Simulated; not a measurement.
# O7In2Ge2, PBE: a self-consistent calculation at fixed positions

Program: an electronic-structure code (development build), plane waves with its own PAW datasets. The cell is strained, with displaced atoms. It was generated, and needn't be a real material.

## Input

Lengths are in Å, energies in eV and positions fractional. Keys for the starting density, mixing and convergence are left out.

```yaml
crystal:
  lattice:
    - [-3.284462, 0.00284, 4.348885]
    - [1.024413, -4.782057, 0.002032]
    - [3.286739, -0.006045, 4.350606]
  atoms:
    - { symbol: O, position: [0.003222, 0.017011, 0.009402] }
    - { symbol: O, position: [0.588881, 0.780005, 0.423075] }
    - { symbol: O, position: [0.404093, 0.204318, 0.602665] }
    - { symbol: O, position: [0.910816, 0.28918, 0.409973] }
    - { symbol: O, position: [0.421257, 0.731183, 0.920494] }
    - { symbol: O, position: [0.064878, 0.702622, 0.606531] }
    - { symbol: O, position: [0.609334, 0.288771, 0.095819] }
    - { symbol: In, position: [0.286269, 0.490645, 0.31303] }
    - { symbol: In, position: [0.711133, 0.503039, 0.677076] }
    - { symbol: Ge, position: [0.772977, 0.082794, 0.228582] }
    - { symbol: Ge, position: [0.22208, 0.897338, 0.773569] }
kpoints:
  mp_grid: { grid: [4, 4, 4], shift: [0.5, 0.0, 0.0] }
magnetization:
  spin_polarized: false
scf:
  occupations: { method: fermi_dirac }
  lower_state_search: "off"
hamiltonian:
  pseudopotentials: { kind: paw }
  xc: pbe
basis:
  ecutwfc: 420
```

## Result

- Free energy: -23755.9836 eV per cell, -2159.6349 eV per atom (its zero depends on the PAW datasets)
- Energy extrapolated to zero smearing: -23755.9836 eV per cell
- Valence electrons: 96
- k-points at the start of the run: 32
- Spin: not polarised

Electrons near each atom are the smooth valence density's integral over a sphere (radii in Å: O 0.95, In 1.40, Ge 1.40). The spheres may overlap, only waves up to 11 Å⁻¹ are summed, and the values aren't ionic charges.

| Atom | Electrons |
|---|---|
| O 1 | 6.05 |
| O 2 | 5.82 |
| O 3 | 5.82 |
| O 4 | 5.86 |
| O 5 | 5.76 |
| O 6 | 5.88 |
| O 7 | 5.84 |
| In 8 | 11.52 |
| In 9 | 11.76 |
| Ge 10 | 16.21 |
| Ge 11 | 15.52 |

Long-wave Fourier components of the smooth valence density, as its integral over the cell times exp(-iG·r), in electrons:

| h k l | d, Å | Re | Im |
|---|---|---|---|
| 0 0 1 | 5.168 | -8.59 | 0.13 |
| 1 0 0 | 5.167 | -4.29 | 1.36 |
| 0 1 0 | 4.781 | 2.36 | 0.32 |
| 1 0 1 | 4.350 | 14.0 | -0.91 |
| 0 1 1 | 3.851 | -4.21 | -0.26 |
| 1 -1 0 | 3.848 | -6.39 | 0.47 |
| 1 1 0 | 3.246 | 22.7 | -0.83 |
| 0 1 -1 | 3.245 | 28.9 | 0.22 |
| 1 1 1 | 3.219 | 38.0 | -1.26 |
| 1 -1 1 | 3.216 | 36.9 | -0.11 |
| 1 0 -1 | 3.212 | -13.4 | -0.95 |
| 1 -1 -1 | 2.972 | -32.9 | 1.76 |
| 1 0 2 | 2.643 | 11.0 | 1.07 |
| 2 0 1 | 2.643 | 9.75 | 0.76 |

This state isn't known to be the ground state.
